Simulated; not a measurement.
# InCe3, ωPBEh: a self-consistent calculation at fixed positions

Program: an electronic-structure code (development build), plane waves with its own PAW datasets. The cell is a known structure type with other elements put in, at an estimated volume. It was generated, and needn't be a real material.

## Input

Lengths are in Å, energies in eV and positions fractional. Keys for the starting density, mixing and convergence are left out.

```yaml
crystal:
  lattice:
    - [5.05036435, 0.0, 0.0]
    - [0.0, 5.05036435, 0.0]
    - [0.0, 0.0, 5.05036435]
  atoms:
    - { symbol: In, position: [0.0, 0.0, 0.0] }
    - { symbol: Ce, position: [0.0, 0.5, 0.5], spin: 1.0 }
    - { symbol: Ce, position: [0.5, 0.0, 0.5], spin: 1.0 }
    - { symbol: Ce, position: [0.5, 0.5, 0.0], spin: 1.0 }
kpoints:
  mp_grid: { grid: [4, 4, 4], shift: [0, 0, 0] }
magnetization:
  spin_polarized: true
scf:
  occupations: { method: fermi_dirac }
hamiltonian:
  pseudopotentials: { kind: paw }
  xc: wpbeh
basis:
  ecutwfc: 420
```

## Result

- Free energy: -25322.7709 eV per cell, -6330.6927 eV per atom (its zero depends on the PAW datasets)
- Energy extrapolated to zero smearing: -25322.7225 eV per cell
- Valence electrons: 49
- k-points at the start of the run: 10
- Spin: collinear
- Total spin moment of the cell: about 4.8 μB

Electrons near each atom are the smooth valence density's integral over a sphere (radii in Å: In 1.40, Ce 1.40). The spheres may overlap, only waves up to 11 Å⁻¹ are summed, and the values aren't ionic charges. The spin moments are the program's own, from other spheres that don't overlap.

| Atom | Electrons | Spin moment, μB |
|---|---|---|
| In 1 | 11.48 | -0.04 |
| Ce 2 | 9.34 | 1.37 |
| Ce 3 | 9.34 | 1.37 |
| Ce 4 | 9.34 | 1.37 |

Long-wave Fourier components of the smooth valence density, as its integral over the cell times exp(-iG·r), in electrons:

| h k l | d, Å | Re | Im |
|---|---|---|---|
| 0 0 1 | 5.050 | 2.32 | 0.00 |
| 0 1 0 | 5.050 | 2.32 | 0.00 |
| 1 0 0 | 5.050 | 2.32 | 0.00 |
| 0 1 1 | 3.571 | 2.92 | 0.00 |
| 0 1 -1 | 3.571 | 2.92 | 0.00 |
| 1 0 1 | 3.571 | 2.92 | 0.00 |
| 1 0 -1 | 3.571 | 2.92 | 0.00 |
| 1 1 0 | 3.571 | 2.92 | 0.00 |
| 1 -1 0 | 3.571 | 2.92 | 0.00 |
| 1 1 1 | 2.916 | 20.2 | 0.00 |
| 1 1 -1 | 2.916 | 20.2 | 0.00 |
| 1 -1 1 | 2.916 | 20.2 | 0.00 |
| 1 -1 -1 | 2.916 | 20.2 | 0.00 |
| 0 0 2 | 2.525 | 16.0 | 0.00 |

This state isn't known to be the ground state. A hybrid can settle in a wrong state on a partly filled d or f shell, so these values are doubtful.
